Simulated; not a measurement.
# Al2Si2Na2, r2SCAN: a self-consistent calculation at fixed positions

Program: an electronic-structure code (development build), plane waves with its own PAW datasets. The cell is disordered. It was generated, and needn't be a real material.

## Input

Lengths are in Å, energies in eV and positions fractional. Keys for the starting density, mixing and convergence are left out.

```yaml
crystal:
  lattice:
    - [5.496001, -1.247985, 0.76747]
    - [-0.348484, 4.979571, -0.406364]
    - [-0.111832, -0.28183, 5.039879]
  atoms:
    - { symbol: Al, position: [0.062232, 0.868366, 0.656488] }
    - { symbol: Al, position: [0.115485, 0.253705, 0.145597] }
    - { symbol: Si, position: [0.730811, 0.436092, 0.145218] }
    - { symbol: Si, position: [0.869112, 0.329809, 0.652917] }
    - { symbol: Na, position: [0.400214, 0.436161, 0.633326] }
    - { symbol: Na, position: [0.466198, 0.856099, 0.181212] }
kpoints:
  mp_grid: { grid: [4, 4, 4], shift: [0.5, 0.0, 0.0] }
magnetization:
  spin_polarized: false
scf:
  occupations: { method: methfessel_paxton, width: 0.1182 }
  lower_state_search: "off"
hamiltonian:
  pseudopotentials: { kind: paw }
  xc: r2scan
basis:
  ecutwfc: 500
```

## Result

- Free energy: -5333.6411 eV per cell, -888.9402 eV per atom (its zero depends on the PAW datasets)
- Energy extrapolated to zero smearing: -5333.6414 eV per cell
- Valence electrons: 32
- k-points at the start of the run: 32
- Spin: not polarised

Electrons near each atom are the smooth valence density's integral over a sphere (radii in Å: Al 1.40, Si 1.40, Na 1.40). The spheres may overlap, only waves up to 11 Å⁻¹ are summed, and the values aren't ionic charges.

| Atom | Electrons |
|---|---|
| Al 1 | 1.81 |
| Al 2 | 1.85 |
| Si 3 | 3.06 |
| Si 4 | 3.13 |
| Na 5 | 8.39 |
| Na 6 | 8.31 |

Long-wave Fourier components of the smooth valence density, as the integral over the cell of the density times exp(-iG·r), in electrons:

| h k l | d, Å | Re | Im |
|---|---|---|---|
| 1 0 0 | 5.410 | -9.61 | -3.49 |
| 0 0 1 | 4.982 | -1.78 | -1.18 |
| 0 1 0 | 4.758 | -4.74 | -0.53 |
| 1 -1 0 | 4.216 | 0.13 | 4.60 |
| 1 0 1 | 3.842 | 2.01 | 5.86 |
| 0 1 -1 | 3.633 | -1.17 | 11.5 |
| 1 -1 1 | 3.511 | -3.47 | 9.40 |
| 1 0 -1 | 3.510 | -1.69 | -0.93 |
| 0 1 1 | 3.276 | 12.0 | -3.96 |
| 1 1 0 | 3.156 | 1.53 | -2.65 |
| 1 -1 -1 | 2.989 | -8.39 | -8.29 |
| 2 0 0 | 2.705 | 7.19 | 8.67 |
| 2 -1 0 | 2.705 | 1.64 | -8.36 |
| 1 1 -1 | 2.685 | 5.83 | -11.3 |

This state isn't known to be the ground state.
